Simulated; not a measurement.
# Si4Sm2Ag4, PBE: a self-consistent calculation at fixed positions

Program: an electronic-structure code (development build), plane waves with its own PAW datasets. The cell matches entry 1509716 of the Crystallography Open Database, at 0.974 times its volume per atom.

## Input

Lengths are in Å, energies in eV and positions fractional. Keys for the starting density, mixing and convergence are left out.

```yaml
crystal:
  lattice:
    - [0.0, 0.0, 10.595844]
    - [-4.13228004, 4.13228004, 0.0]
    - [2.06614002, 2.06614002, -5.297922]
  atoms:
    - { symbol: Si, position: [0.378, 0.0, 0.0] }
    - { symbol: Si, position: [0.878, 0.5, 0.0] }
    - { symbol: Si, position: [0.122, 0.5, 0.0] }
    - { symbol: Si, position: [0.622, 0.0, 0.0] }
    - { symbol: Sm, position: [0.0, 0.0, 0.0], spin: 5.0 }
    - { symbol: Sm, position: [0.5, 0.5, 0.0], spin: -5.0 }
    - { symbol: Ag, position: [0.0, 0.75, 0.5] }
    - { symbol: Ag, position: [0.5, 0.25, 0.5] }
    - { symbol: Ag, position: [0.0, 0.25, 0.5] }
    - { symbol: Ag, position: [0.5, 0.75, 0.5] }
kpoints:
  mp_grid: { grid: [4, 3, 6], shift: [0.5, 0.0, 0.5] }
magnetization:
  spin_polarized: true
scf:
  occupations: { method: fermi_dirac }
hamiltonian:
  pseudopotentials: { kind: paw }
  xc: pbe
basis:
  ecutwfc: 420
```

## Result

- Free energy: -49397.3978 eV per cell, -4939.7398 eV per atom (its zero depends on the PAW datasets)
- Energy extrapolated to zero smearing: -49397.1401 eV per cell
- Valence electrons: 124
- k-points at the start of the run: 36 (the crystal's symmetry wasn't imposed)
- Spin: collinear
- Total spin moment of the cell: about 0.0 μB

Electrons near each atom are the smooth valence density's integral over a sphere (radii in Å: Si 1.40, Sm 1.40, Ag 1.40). The spheres may overlap, only waves up to 11 Å⁻¹ are summed, and the values aren't ionic charges. The spin moments are the program's own, from other spheres that don't overlap.

| Atom | Electrons | Spin moment, μB |
|---|---|---|
| Si 1 | 3.57 | 0.00 |
| Si 2 | 3.57 | 0.00 |
| Si 3 | 3.57 | 0.00 |
| Si 4 | 3.57 | 0.00 |
| Sm 5 | 13.75 | 5.55 |
| Sm 6 | 13.75 | -5.55 |
| Ag 7 | 18.45 | 0.00 |
| Ag 8 | 18.45 | 0.00 |
| Ag 9 | 18.45 | 0.00 |
| Ag 10 | 18.45 | 0.00 |

Long-wave Fourier components of the smooth valence density, as its integral over the cell times exp(-iG·r), in electrons:

| h k l | d, Å | Re | Im |
|---|---|---|---|
| 2 0 -1 | 5.298 | -39.9 | 0.00 |
| 1 1 0 | 3.850 | 16.0 | 0.00 |
| 1 1 -1 | 3.850 | 16.0 | 0.00 |
| 1 -1 0 | 3.850 | 16.0 | 0.00 |
| 1 -1 -1 | 3.850 | 16.0 | 0.00 |
| 0 0 1 | 2.922 | -28.6 | 0.00 |
| 0 2 0 | 2.922 | -28.6 | 0.00 |
| 3 1 -2 | 2.685 | 17.5 | 0.00 |
| 3 1 -1 | 2.685 | 17.5 | 0.00 |
| 3 -1 -2 | 2.685 | 17.5 | 0.00 |
| 3 -1 -1 | 2.685 | 17.5 | 0.00 |
| 4 0 -2 | 2.649 | 57.9 | 0.00 |
| 2 0 0 | 2.559 | 58.9 | 0.00 |
| 2 0 -2 | 2.559 | 58.9 | 0.00 |

This state isn't known to be the ground state. An open f shell has many self-consistent states, and a run often ends in a higher one.
